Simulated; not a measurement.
# H2Cl8PdCu2, r2SCAN: a self-consistent calculation at fixed positions

Program: an electronic-structure code (development build), plane waves with its own PAW datasets. The cell is a known structure type with other elements put in, at an estimated volume. It was generated, and needn't be a real material.

## Input

Lengths are in Å, energies in eV and positions fractional. Keys for the starting density, mixing and convergence are left out.

```yaml
crystal:
  lattice:
    - [5.088268, 3.030676, 0.0]
    - [5.088268, -3.030676, 0.0]
    - [2.984126, 0.0, -8.21666]
  atoms:
    - { symbol: H, position: [0.1336, 0.1336, 0.6018] }
    - { symbol: H, position: [0.8664, 0.8664, 0.3982] }
    - { symbol: Cl, position: [0.9191, 0.9191, 0.691] }
    - { symbol: Cl, position: [0.0809, 0.0809, 0.309] }
    - { symbol: Cl, position: [0.8981, 0.3693, 0.865] }
    - { symbol: Cl, position: [0.6307, 0.1019, 0.135] }
    - { symbol: Cl, position: [0.1019, 0.6307, 0.135] }
    - { symbol: Cl, position: [0.3693, 0.8981, 0.865] }
    - { symbol: Pd, position: [0.0, 0.0, 0.0] }
    - { symbol: Cu, position: [0.3732, 0.3732, 0.8335] }
    - { symbol: Cu, position: [0.6268, 0.6268, 0.1665] }
    - { symbol: Cl, position: [0.3472, 0.3472, 0.499] }
    - { symbol: Cl, position: [0.6528, 0.6528, 0.501] }
kpoints:
  mp_grid: { grid: [4, 4, 3], shift: [0.0, 0.0, 0.0] }
magnetization:
  spin_polarized: false
scf:
  occupations: { method: cold, width: 0.0255 }
  lower_state_search: "off"
hamiltonian:
  pseudopotentials: { kind: paw }
  xc: r2scan
basis:
  ecutwfc: 500
```

## Result

- Free energy: -28945.1840 eV per cell, -2226.5526 eV per atom (its zero depends on the PAW datasets)
- Energy extrapolated to zero smearing: -28945.1837 eV per cell
- Valence electrons: 114
- k-points at the start of the run: 17
- Spin: not polarised

Electrons near each atom are the smooth valence density's integral over a sphere (radii in Å: H 0.66, Cl 1.28, Pd 1.40, Cu 1.40). The spheres may overlap, only waves up to 11 Å⁻¹ are summed, and the values aren't ionic charges.

| Atom | Electrons |
|---|---|
| H 1 | 0.37 |
| H 2 | 0.37 |
| Cl 3 | 6.03 |
| Cl 4 | 6.03 |
| Cl 5 | 6.46 |
| Cl 6 | 6.46 |
| Cl 7 | 6.46 |
| Cl 8 | 6.46 |
| Pd 9 | 18.55 |
| Cu 10 | 17.72 |
| Cu 11 | 17.72 |
| Cl 12 | 6.04 |
| Cl 13 | 6.04 |

Long-wave Fourier components of the smooth valence density, as its integral over the cell times exp(-iG·r), in electrons:

| h k l | d, Å | Re | Im |
|---|---|---|---|
| 0 0 1 | 8.217 | 32.7 | 0.00 |
| 0 1 0 | 5.120 | -2.93 | 0.00 |
| 1 0 0 | 5.120 | -2.93 | 0.00 |
| 1 1 1 | 4.929 | -5.89 | 0.00 |
| 1 1 0 | 4.783 | 13.4 | 0.00 |
| 0 1 1 | 4.753 | 23.4 | 0.00 |
| 1 0 1 | 4.753 | 23.4 | 0.00 |
| 0 0 2 | 4.108 | -1.46 | 0.00 |
| 0 1 -1 | 4.028 | -12.0 | 0.00 |
| 1 0 -1 | 4.028 | -12.0 | 0.00 |
| 1 1 2 | 3.829 | 1.81 | 0.00 |
| 1 1 -1 | 3.630 | 33.1 | 0.00 |
| 0 1 2 | 3.535 | 35.6 | 0.00 |
| 1 0 2 | 3.535 | 35.6 | 0.00 |

This state isn't known to be the ground state.
